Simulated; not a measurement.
# WCoBa2S6, RPBE: a self-consistent calculation at fixed positions

Program: an electronic-structure code (development build), plane waves with its own PAW datasets. The cell is a known structure type with other elements put in, at an estimated volume. It was generated, and needn't be a real material.

## Input

Lengths are in Å, energies in eV and positions fractional. Keys for the starting density, mixing and convergence are left out.

```yaml
crystal:
  lattice:
    - [-3.312396, 3.312396, 4.676725]
    - [3.312396, -3.312396, 4.676725]
    - [3.312396, 3.312396, -4.676725]
  atoms:
    - { symbol: W, position: [0.0, 0.0, 0.0] }
    - { symbol: Co, position: [0.5, 0.5, 0.0] }
    - { symbol: Ba, position: [0.75, 0.25, 0.5] }
    - { symbol: Ba, position: [0.25, 0.75, 0.5] }
    - { symbol: S, position: [0.24, 0.238, 0.478] }
    - { symbol: S, position: [0.238, 0.76, 0.998] }
    - { symbol: S, position: [0.76, 0.762, 0.522] }
    - { symbol: S, position: [0.762, 0.24, 0.002] }
    - { symbol: S, position: [0.236, 0.236, 0.0] }
    - { symbol: S, position: [0.764, 0.764, 0.0] }
kpoints:
  mp_grid: { grid: [4, 4, 4], shift: [0.5, 0.5, 0.5] }
magnetization:
  spin_polarized: false
scf:
  occupations: { method: methfessel_paxton, width: 0.0716 }
  lower_state_search: "off"
hamiltonian:
  pseudopotentials: { kind: paw }
  xc: rpbe
basis:
  ecutwfc: 420
```

## Result

- Free energy: -32887.2328 eV per cell, -3288.7233 eV per atom (its zero depends on the PAW datasets)
- Energy extrapolated to zero smearing: -32887.2329 eV per cell
- Valence electrons: 87
- k-points at the start of the run: 12
- Spin: not polarised

Electrons near each atom are the smooth valence density's integral over a sphere (radii in Å: W 1.40, Co 1.39, Ba 1.40, S 1.32). The spheres may overlap, only waves up to 11 Å⁻¹ are summed, and the values aren't ionic charges.

| Atom | Electrons |
|---|---|
| W 1 | 13.22 |
| Co 2 | 16.42 |
| Ba 3 | 7.35 |
| Ba 4 | 7.35 |
| S 5 | 5.55 |
| S 6 | 5.55 |
| S 7 | 5.55 |
| S 8 | 5.55 |
| S 9 | 5.58 |
| S 10 | 5.58 |

Long-wave Fourier components of the smooth valence density, as its integral over the cell times exp(-iG·r), in electrons:

| h k l | d, Å | Re | Im |
|---|---|---|---|
| 0 1 0 | 5.406 | -1.99 | 0.00 |
| 0 1 -1 | 5.406 | -1.99 | 0.00 |
| 1 0 0 | 5.406 | -1.99 | 0.00 |
| 1 0 -1 | 5.406 | -1.99 | 0.00 |
| 0 0 1 | 4.684 | 21.7 | 0.00 |
| 1 -1 0 | 4.684 | 21.7 | 0.00 |
| 1 1 -1 | 4.677 | 21.8 | 0.00 |
| 1 -1 1 | 3.312 | 23.1 | 0.00 |
| 1 -1 -1 | 3.312 | 23.1 | 0.00 |
| 0 2 -1 | 3.310 | 23.1 | 0.00 |
| 1 1 0 | 3.310 | 23.1 | 0.00 |
| 1 1 -2 | 3.310 | 23.1 | 0.00 |
| 2 0 -1 | 3.310 | 23.1 | 0.00 |
| 0 1 1 | 2.824 | -5.78 | 0.00 |

This state isn't known to be the ground state.
